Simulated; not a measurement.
# TeCdRu4Pr2, r2SCAN: a self-consistent calculation at fixed positions

Program: an electronic-structure code (development build), plane waves with its own PAW datasets. The cell is a stack of two films. It was generated, and needn't be a real material.

## Input

Lengths are in Å, energies in eV and positions fractional. Keys for the starting density, mixing and convergence are left out.

```yaml
crystal:
  lattice:
    - [5.06244, 0.062563, -0.05859]
    - [-2.477039, 4.458523, 0.061618]
    - [-0.110409, 0.070333, 9.127042]
  atoms:
    - { symbol: Te, position: [0.999173, 0.02765, 0.191964] }
    - { symbol: Cd, position: [0.643776, 0.38007, 0.131008] }
    - { symbol: Ru, position: [0.979547, 0.087697, 0.843039], spin: 2.0 }
    - { symbol: Ru, position: [0.942017, 0.598425, 0.859394], spin: 2.0 }
    - { symbol: Ru, position: [0.467217, 0.556492, 0.855244], spin: 2.0 }
    - { symbol: Ru, position: [0.753515, 0.728575, 0.575013], spin: 2.0 }
    - { symbol: Pr, position: [0.112343, 0.384627, 0.471466], spin: 2.0 }
    - { symbol: Pr, position: [0.432926, 0.069082, 0.6453], spin: 2.0 }
kpoints:
  mp_grid: { grid: [4, 4, 2], shift: [0.0, 0.0, 0.0] }
magnetization:
  spin_polarized: true
scf:
  occupations: { method: methfessel_paxton, width: 0.0433 }
hamiltonian:
  pseudopotentials: { kind: paw }
  xc: r2scan
basis:
  ecutwfc: 500
```

## Result

- Free energy: -52720.2133 eV per cell, -6590.0267 eV per atom (its zero depends on the PAW datasets)
- Energy extrapolated to zero smearing: -52720.2136 eV per cell
- Valence electrons: 126
- k-points at the start of the run: 20
- Spin: collinear
- Total spin moment of the cell: about 3.1 μB

Electrons near each atom are the smooth valence density's integral over a sphere (radii in Å: Te 1.40, Cd 1.40, Ru 1.40, Pr 1.40). The spheres may overlap, only waves up to 11 Å⁻¹ are summed, and the values aren't ionic charges. The spin moments are the program's own, from other spheres that don't overlap.

| Atom | Electrons | Spin moment, μB |
|---|---|---|
| Te 1 | 14.07 | 0.01 |
| Cd 2 | 18.64 | 0.01 |
| Ru 3 | 15.15 | -0.40 |
| Ru 4 | 15.26 | -0.25 |
| Ru 5 | 15.23 | -0.24 |
| Ru 6 | 15.04 | -0.78 |
| Pr 7 | 10.50 | 2.30 |
| Pr 8 | 10.54 | 2.11 |

Long-wave Fourier components of the smooth valence density, as its integral over the cell times exp(-iG·r), in electrons:

| h k l | d, Å | Re | Im |
|---|---|---|---|
| 0 0 1 | 9.124 | 13.4 | 22.3 |
| 0 0 2 | 4.562 | -7.65 | -4.09 |
| 0 1 0 | 4.488 | -11.5 | -5.05 |
| 1 0 0 | 4.455 | 12.9 | 20.1 |
| 1 -1 0 | 4.362 | 29.6 | -9.97 |
| 0 1 1 | 4.052 | -25.2 | -12.3 |
| 1 0 -1 | 4.025 | -0.60 | 7.76 |
| 0 1 -1 | 4.003 | 8.54 | -3.82 |
| 1 0 1 | 3.982 | 4.83 | 5.59 |
| 1 -1 -1 | 3.979 | 9.97 | -12.9 |
| 1 -1 1 | 3.893 | -2.57 | -8.04 |
| 0 1 2 | 3.224 | -20.4 | -6.60 |
| 1 0 -2 | 3.209 | -19.7 | -16.4 |
| 1 -1 -2 | 3.198 | 18.2 | 3.21 |

This state isn't known to be the ground state. An open f shell has many self-consistent states, and a run often ends in a higher one.
